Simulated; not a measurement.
# Zr2Bi4, r2SCAN: a self-consistent calculation at fixed positions

Program: an electronic-structure code (development build), plane waves with its own PAW datasets. The cell is a known structure type with other elements put in, at an estimated volume. It was generated, and needn't be a real material.

## Input

Lengths are in Å, energies in eV and positions fractional. Keys for the starting density, mixing and convergence are left out.

```yaml
crystal:
  lattice:
    - [0.0, 4.594405, 4.594405]
    - [4.594405, 0.0, 4.594405]
    - [4.594405, 4.594405, 0.0]
  atoms:
    - { symbol: Zr, position: [0.125, 0.125, 0.125] }
    - { symbol: Zr, position: [0.875, 0.875, 0.875] }
    - { symbol: Bi, position: [0.5, 0.5, 0.5] }
    - { symbol: Bi, position: [0.0, 0.5, 0.5] }
    - { symbol: Bi, position: [0.5, 0.5, 0.0] }
    - { symbol: Bi, position: [0.5, 0.0, 0.5] }
kpoints:
  mp_grid: { grid: [4, 4, 4], shift: [0.0, 0.0, 0.0] }
magnetization:
  spin_polarized: false
scf:
  occupations: { method: fermi_dirac, width: 0.0679 }
  lower_state_search: "off"
hamiltonian:
  pseudopotentials: { kind: paw }
  xc: r2scan
basis:
  ecutwfc: 500
```

## Result

- Free energy: -58030.7314 eV per cell, -9671.7886 eV per atom (its zero depends on the PAW datasets)
- Energy extrapolated to zero smearing: -58030.6966 eV per cell
- Valence electrons: 84
- k-points at the start of the run: 8
- Spin: not polarised

Electrons near each atom are the smooth valence density's integral over a sphere (radii in Å: Zr 1.40, Bi 1.40). The spheres may overlap, only waves up to 11 Å⁻¹ are summed, and the values aren't ionic charges.

| Atom | Electrons |
|---|---|
| Zr 1 | 9.62 |
| Zr 2 | 9.62 |
| Bi 3 | 12.80 |
| Bi 4 | 12.80 |
| Bi 5 | 12.80 |
| Bi 6 | 12.80 |

Long-wave Fourier components of the smooth valence density, as its integral over the cell times exp(-iG·r), in electrons:

| h k l | d, Å | Re | Im |
|---|---|---|---|
| 0 0 1 | 5.305 | -10.8 | 0.00 |
| 0 1 0 | 5.305 | -10.8 | 0.00 |
| 1 0 0 | 5.305 | -10.8 | 0.00 |
| 1 1 1 | 5.305 | 10.8 | 0.00 |
| 0 1 -1 | 3.249 | 12.5 | 0.00 |
| 1 0 -1 | 3.249 | 12.5 | 0.00 |
| 1 1 2 | 3.249 | -12.5 | 0.00 |
| 1 -1 0 | 3.249 | 12.5 | 0.00 |
| 1 2 1 | 3.249 | -12.5 | 0.00 |
| 2 1 1 | 3.249 | -12.5 | 0.00 |
| 0 1 2 | 2.771 | -21.7 | 0.00 |
| 0 2 1 | 2.771 | -21.7 | 0.00 |
| 1 0 2 | 2.771 | -21.7 | 0.00 |
| 1 1 -1 | 2.771 | 21.7 | 0.00 |

This state isn't known to be the ground state.
